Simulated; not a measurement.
# Au2Gd, PBE: a self-consistent calculation at fixed positions

Program: an electronic-structure code (development build), plane waves with its own PAW datasets. The cell is a known structure type with other elements put in, at an estimated volume. It was generated, and needn't be a real material.

## Input

Lengths are in Å, energies in eV and positions fractional. Keys for the starting density, mixing and convergence are left out.

```yaml
crystal:
  lattice:
    - [4.86616931, 0.0, 0.0]
    - [-2.43308466, 4.21422927, 0.0]
    - [0.0, 0.0, 3.18204098]
  atoms:
    - { symbol: Au, position: [0.3333, 0.6667, 0.5] }
    - { symbol: Au, position: [0.6666, 0.3333, 0.5] }
    - { symbol: Gd, position: [0.0, 0.0, 0.0] }
kpoints:
  mp_grid: { grid: [4, 4, 6], shift: [0.0, 0.0, 0.0] }
magnetization:
  spin_polarized: false
scf:
  occupations: { method: gaussian, width: 0.0177 }
  lower_state_search: "off"
hamiltonian:
  pseudopotentials: { kind: paw }
  xc: pbe
basis:
  ecutwfc: 420
```

## Result

- Free energy: -35625.7354 eV per cell, -11875.2451 eV per atom (its zero depends on the PAW datasets)
- Energy extrapolated to zero smearing: -35625.7339 eV per cell
- Valence electrons: 56
- k-points at the start of the run: 28
- Spin: not polarised

Electrons near each atom are the smooth valence density's integral over a sphere (radii in Å: Au 1.40, Gd 1.40). The spheres may overlap, only waves up to 11 Å⁻¹ are summed, and the values aren't ionic charges.

| Atom | Electrons |
|---|---|
| Au 1 | 17.86 |
| Au 2 | 17.86 |
| Gd 3 | 15.85 |

Long-wave Fourier components of the smooth valence density, as the integral over the cell of the density times exp(-iG·r), in electrons:

| h k l | d, Å | Re | Im |
|---|---|---|---|
| 0 1 0 | 4.214 | -1.49 | 0.00 |
| 1 0 0 | 4.214 | -1.49 | 0.00 |
| 1 -1 0 | 4.214 | -1.49 | 0.00 |
| 0 0 1 | 3.182 | -13.6 | 0.00 |
| 0 1 1 | 2.539 | 18.8 | 0.00 |
| 0 1 -1 | 2.539 | 18.8 | 0.00 |
| 1 0 1 | 2.539 | 18.9 | 0.00 |
| 1 0 -1 | 2.539 | 18.9 | 0.00 |
| 1 -1 1 | 2.539 | 18.9 | 0.00 |
| 1 -1 -1 | 2.539 | 18.9 | 0.00 |
| 1 1 0 | 2.433 | 27.3 | 0.01 |
| 1 -2 0 | 2.433 | 27.3 | 0.01 |
| 2 -1 0 | 2.433 | 27.3 | 0.01 |
| 0 2 0 | 2.107 | -0.54 | 0.00 |

A later search on this cell and these settings reached a state 18 meV per atom lower, so the state above isn't the ground state. Spin polarisation was switched off, and a magnetic state may lie much lower.
